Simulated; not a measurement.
# Pt4Cd4Sr4, a composed functional: a self-consistent calculation at fixed positions

Program: an electronic-structure code (development build), plane waves with its own PAW datasets. The cell is a known structure type with other elements put in, at an estimated volume, with no exact symmetry. It was generated, and needn't be a real material.

## Input

Lengths are in Å, energies in eV and positions fractional. Keys for the starting density, mixing and convergence are left out.

```yaml
crystal:
  lattice:
    - [7.61508826, -0.00085508, 0.01259315]
    - [-0.00050541, 4.50908936, -0.0116627]
    - [0.01436159, -0.02250147, 8.67720214]
  atoms:
    - { symbol: Pt, position: [0.33337, 0.220044, 0.415999] }
    - { symbol: Pt, position: [0.224964, 0.786872, 0.907193] }
    - { symbol: Pt, position: [0.755002, 0.302256, 0.148454] }
    - { symbol: Pt, position: [0.742384, 0.745402, 0.59809] }
    - { symbol: Cd, position: [0.157854, 0.263155, 0.059051] }
    - { symbol: Cd, position: [0.355976, 0.716167, 0.580225] }
    - { symbol: Cd, position: [0.66025, 0.206142, 0.415074] }
    - { symbol: Cd, position: [0.87894, 0.752448, 0.945393] }
    - { symbol: Sr, position: [0.983819, 0.24889, 0.676052] }
    - { symbol: Sr, position: [0.457229, 0.742691, 0.210078] }
    - { symbol: Sr, position: [0.543499, 0.238063, 0.806408] }
    - { symbol: Sr, position: [0.938758, 0.711102, 0.313734] }
kpoints:
  mp_grid: { grid: [3, 4, 2], shift: [0.0, 0.5, 0.0] }
magnetization:
  spin_polarized: false
scf:
  occupations: { method: fermi_dirac }
  lower_state_search: "off"
hamiltonian:
  pseudopotentials: { kind: paw }
  xc: { exchange: rpbe, correlation: vwn5 }
basis:
  ecutwfc: 420
```

## Result

- Free energy: -98171.7839 eV per cell, -8180.9820 eV per atom (its zero depends on the PAW datasets)
- Energy extrapolated to zero smearing: -98171.7147 eV per cell
- Valence electrons: 192
- k-points at the start of the run: 12
- Spin: not polarised

Electrons near each atom are the smooth valence density's integral over a sphere (radii in Å: Pt 1.40, Cd 1.40, Sr 1.40). The spheres may overlap, only waves up to 11 Å⁻¹ are summed, and the values aren't ionic charges.

| Atom | Electrons |
|---|---|
| Pt 1 | 17.12 |
| Pt 2 | 17.05 |
| Pt 3 | 17.13 |
| Pt 4 | 17.09 |
| Cd 5 | 18.86 |
| Cd 6 | 18.88 |
| Cd 7 | 19.17 |
| Cd 8 | 18.84 |
| Sr 9 | 8.11 |
| Sr 10 | 8.14 |
| Sr 11 | 8.05 |
| Sr 12 | 8.20 |

Long-wave Fourier components of the smooth valence density, as its integral over the cell times exp(-iG·r), in electrons:

| h k l | d, Å | Re | Im |
|---|---|---|---|
| 0 0 1 | 8.677 | -3.80 | -4.54 |
| 1 0 0 | 7.615 | -3.82 | 4.89 |
| 1 0 1 | 5.733 | 46.0 | -3.60 |
| 1 0 -1 | 5.714 | 29.8 | -14.3 |
| 0 1 0 | 4.509 | -0.56 | 0.84 |
| 0 0 2 | 4.338 | 35.0 | -1.27 |
| 0 1 -1 | 4.010 | 32.7 | 0.81 |
| 0 1 1 | 3.993 | -38.7 | 6.08 |
| 1 -1 0 | 3.880 | -6.34 | -11.2 |
| 1 1 0 | 3.880 | 0.15 | 5.52 |
| 2 0 0 | 3.808 | -41.1 | 14.7 |
| 1 0 2 | 3.775 | 11.8 | -16.5 |
| 1 0 -2 | 3.764 | -1.76 | -10.2 |
| 1 -1 1 | 3.550 | -0.18 | -2.03 |

This state isn't known to be the ground state.
